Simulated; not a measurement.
# V2Zr2Si2, r2SCAN: a self-consistent calculation at fixed positions

Program: an electronic-structure code (development build), plane waves with its own PAW datasets. The cell matches entry 9008332 of the Crystallography Open Database, at 1.010 times its volume per atom.

## Input

Lengths are in Å, energies in eV and positions fractional. Keys for the starting density, mixing and convergence are left out.

```yaml
crystal:
  lattice:
    - [3.707838, 0.0, 0.0]
    - [0.0, 3.707838, 0.0]
    - [0.0, 0.0, 7.237057]
  atoms:
    - { symbol: V, position: [0.0, 0.0, 0.0] }
    - { symbol: V, position: [0.5, 0.5, 0.0] }
    - { symbol: Zr, position: [0.5, 0.0, 0.64] }
    - { symbol: Zr, position: [0.0, 0.5, 0.36] }
    - { symbol: Si, position: [0.5, 0.0, 0.255] }
    - { symbol: Si, position: [0.0, 0.5, 0.745] }
kpoints:
  mp_grid: { grid: [5, 5, 3], shift: [0.5, 0.5, 0.0] }
magnetization:
  spin_polarized: false
scf:
  occupations: { method: fermi_dirac }
  lower_state_search: "off"
hamiltonian:
  pseudopotentials: { kind: paw }
  xc: r2scan
basis:
  ecutwfc: 500
```

## Result

- Free energy: -15507.1369 eV per cell, -2584.5228 eV per atom (its zero depends on the PAW datasets)
- Energy extrapolated to zero smearing: -15507.0797 eV per cell
- Valence electrons: 58
- k-points at the start of the run: 12
- Spin: not polarised

Electrons near each atom are the smooth valence density's integral over a sphere (radii in Å: V 1.40, Zr 1.40, Si 1.40). The spheres may overlap, only waves up to 11 Å⁻¹ are summed, and the values aren't ionic charges.

| Atom | Electrons |
|---|---|
| V 1 | 12.32 |
| V 2 | 12.32 |
| Zr 3 | 10.06 |
| Zr 4 | 10.06 |
| Si 5 | 3.73 |
| Si 6 | 3.73 |

Long-wave Fourier components of the smooth valence density, as its integral over the cell times exp(-iG·r), in electrons:

| h k l | d, Å | Re | Im |
|---|---|---|---|
| 0 0 1 | 7.237 | 10.3 | 0.00 |
| 0 0 2 | 3.619 | 12.8 | 0.00 |
| 0 1 1 | 3.300 | 0.00 | 7.30 |
| 0 1 -1 | 3.300 | 0.00 | -7.30 |
| 1 0 1 | 3.300 | 0.00 | -7.30 |
| 1 0 -1 | 3.300 | 0.00 | 7.30 |
| 1 1 0 | 2.622 | 3.65 | 0.00 |
| 1 -1 0 | 2.622 | 3.65 | 0.00 |
| 0 1 2 | 2.590 | 0.00 | -9.37 |
| 0 1 -2 | 2.590 | 0.00 | 9.37 |
| 1 0 2 | 2.590 | 0.00 | 9.37 |
| 1 0 -2 | 2.590 | 0.00 | -9.37 |
| 1 1 1 | 2.465 | 19.8 | 0.00 |
| 1 1 -1 | 2.465 | 19.8 | 0.00 |

This state isn't known to be the ground state.
